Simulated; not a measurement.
# W2Al2B2, LDA: a self-consistent calculation at fixed positions

Program: an electronic-structure code (development build), plane waves with its own PAW datasets. The cell matches entry 4343329 of the Crystallography Open Database, at 1.047 times its volume per atom.

## Input

Lengths are in Å, energies in eV and positions fractional. Keys for the starting density, mixing and convergence are left out.

```yaml
crystal:
  lattice:
    - [3.251349, 0.0, 0.0]
    - [1.625675, -7.060991, 0.0]
    - [0.0, 0.0, -3.150201]
  atoms:
    - { symbol: W, position: [0.91002, 0.17996, 0.75] }
    - { symbol: W, position: [0.08998, 0.82004, 0.25] }
    - { symbol: Al, position: [0.30058, 0.39884, 0.25] }
    - { symbol: Al, position: [0.69942, 0.60116, 0.75] }
    - { symbol: B, position: [0.4645, 0.071, 0.25] }
    - { symbol: B, position: [0.5355, 0.929, 0.75] }
kpoints:
  mp_grid: { grid: [6, 3, 6], shift: [0.5, 0.5, 0.5] }
magnetization:
  spin_polarized: true
  magnetic_field: 18.5
scf:
  occupations: { method: fermi_dirac }
hamiltonian:
  pseudopotentials: { kind: paw }
  xc: lda
basis:
  ecutwfc: 420
```

## Result

- Free energy: -21586.8113 eV per cell, -3597.8019 eV per atom (its zero depends on the PAW datasets)
- Energy extrapolated to zero smearing: -21586.7866 eV per cell
- Valence electrons: 40
- k-points at the start of the run: 27
- Spin: collinear, with every site's spin moment under 0.01 μB

Electrons near each atom are the smooth valence density's integral over a sphere (radii in Å: W 1.40, Al 1.40, B 1.15). The spheres may overlap, only waves up to 11 Å⁻¹ are summed, and the values aren't ionic charges.

| Atom | Electrons |
|---|---|
| W 1 | 12.69 |
| W 2 | 12.69 |
| Al 3 | 2.51 |
| Al 4 | 2.51 |
| B 5 | 3.20 |
| B 6 | 3.20 |

Long-wave Fourier components of the smooth valence density, as its integral over the cell times exp(-iG·r), in electrons:

| h k l | d, Å | Re | Im |
|---|---|---|---|
| 0 1 0 | 7.061 | 11.5 | 0.00 |
| 0 2 0 | 3.530 | -8.42 | 0.00 |
| 1 0 0 | 3.168 | 9.91 | 0.00 |
| 1 1 0 | 3.168 | 9.91 | 0.00 |
| 0 1 1 | 2.877 | 11.0 | 0.00 |
| 0 1 -1 | 2.877 | -11.0 | 0.00 |
| 1 2 0 | 2.675 | -2.93 | 0.00 |
| 1 -1 0 | 2.675 | -2.93 | 0.00 |
| 0 3 0 | 2.354 | -9.59 | 0.00 |
| 0 2 1 | 2.350 | 6.78 | 0.00 |
| 0 2 -1 | 2.350 | -6.78 | 0.00 |
| 1 0 1 | 2.234 | -5.46 | 0.00 |
| 1 0 -1 | 2.234 | 5.46 | 0.00 |
| 1 1 1 | 2.234 | 5.46 | 0.00 |

This state isn't known to be the ground state.
